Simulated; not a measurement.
# AuF5Pd, r2SCAN with spin-orbit coupling: a self-consistent calculation at fixed positions

Program: an electronic-structure code (development build), plane waves with its own PAW datasets. The cell is a known structure type with other elements put in, then strained and with its atoms displaced. It was generated, and needn't be a real material.

## Input

Lengths are in Å, energies in eV and positions fractional. Keys for the starting density, mixing and convergence are left out.

```yaml
crystal:
  lattice:
    - [5.570462, 0.004721, -0.077554]
    - [0.036596, 4.927337, 0.057106]
    - [-0.618551, -1.065831, 3.59303]
  atoms:
    - { symbol: Au, position: [0.005176, 0.993645, 0.02509] }
    - { symbol: F, position: [0.173251, 0.265217, 0.803668] }
    - { symbol: F, position: [0.877015, 0.746402, 0.261105] }
    - { symbol: F, position: [0.474653, 0.516678, 0.458665] }
    - { symbol: F, position: [0.672213, 0.158817, 0.921793] }
    - { symbol: F, position: [0.334379, 0.840175, 0.088662] }
    - { symbol: Pd, position: [0.501166, 0.466283, 0.993149], spin: 1, spin_axis: [-0.16284, -0.28059, 0.94591] }
kpoints:
  mp_grid: { grid: [4, 4, 5], shift: [0.5, 0.5, 0.0] }
magnetization:
  noncollinear: true
  spin_orbit: true
scf:
  occupations: { method: fermi_dirac }
hamiltonian:
  pseudopotentials: { kind: paw_fr }
  xc: r2scan
basis:
  ecutwfc: 500
```

## Result

- Free energy: -24158.1257 eV per cell, -3451.1608 eV per atom (its zero depends on the PAW datasets)
- Energy extrapolated to zero smearing: -24158.0907 eV per cell
- Valence electrons: 72
- k-points at the start of the run: 80
- Spin: spinor wavefunctions
- Total spin moment of the cell: about (-0.1, -0.1, 0.3) μB

Electrons near each atom are the smooth valence density's integral over a sphere (radii in Å: Au 1.40, F 0.96, Pd 1.40). The spheres may overlap, only waves up to 11 Å⁻¹ are summed, and the values aren't ionic charges. The spin moments are the program's own, under a smooth weight round each atom that overlaps its neighbours', so an atom can show some of a neighbour's spin and they needn't add up to the total.

| Atom | Electrons | Spin moment (x, y, z), μB |
|---|---|---|
| Au 1 | 18.01 | 0.03, 0.06, -0.22 |
| F 2 | 6.73 | -0.02, -0.03, 0.08 |
| F 3 | 6.74 | 0.00, 0.00, 0.00 |
| F 4 | 6.85 | -0.01, -0.01, 0.05 |
| F 5 | 6.85 | 0.00, 0.00, 0.01 |
| F 6 | 6.75 | 0.00, 0.01, -0.04 |
| Pd 7 | 18.20 | -0.08, -0.13, 0.43 |

Long-wave Fourier components of the smooth valence density, as its integral over the cell times exp(-iG·r), in electrons:

| h k l | d, Å | Re | Im |
|---|---|---|---|
| 1 0 0 | 5.479 | -4.40 | -2.58 |
| 0 1 0 | 4.739 | 0.69 | -1.69 |
| 1 -1 0 | 3.661 | 28.9 | -3.05 |
| 0 0 1 | 3.596 | 31.8 | -3.69 |
| 1 1 0 | 3.513 | 27.1 | 4.76 |
| 0 1 -1 | 3.338 | -5.21 | -3.54 |
| 1 0 -1 | 3.292 | -2.19 | 1.25 |
| 1 1 -1 | 3.044 | 19.8 | 4.97 |
| 1 0 1 | 2.784 | 4.16 | -3.03 |
| 2 0 0 | 2.740 | 18.1 | 1.90 |
| 1 -1 1 | 2.690 | 1.83 | -4.57 |
| 0 1 1 | 2.549 | 23.0 | -5.48 |
| 1 -1 -1 | 2.457 | 12.9 | -1.23 |
| 2 -1 0 | 2.416 | 8.85 | -3.49 |

This state isn't known to be the ground state.
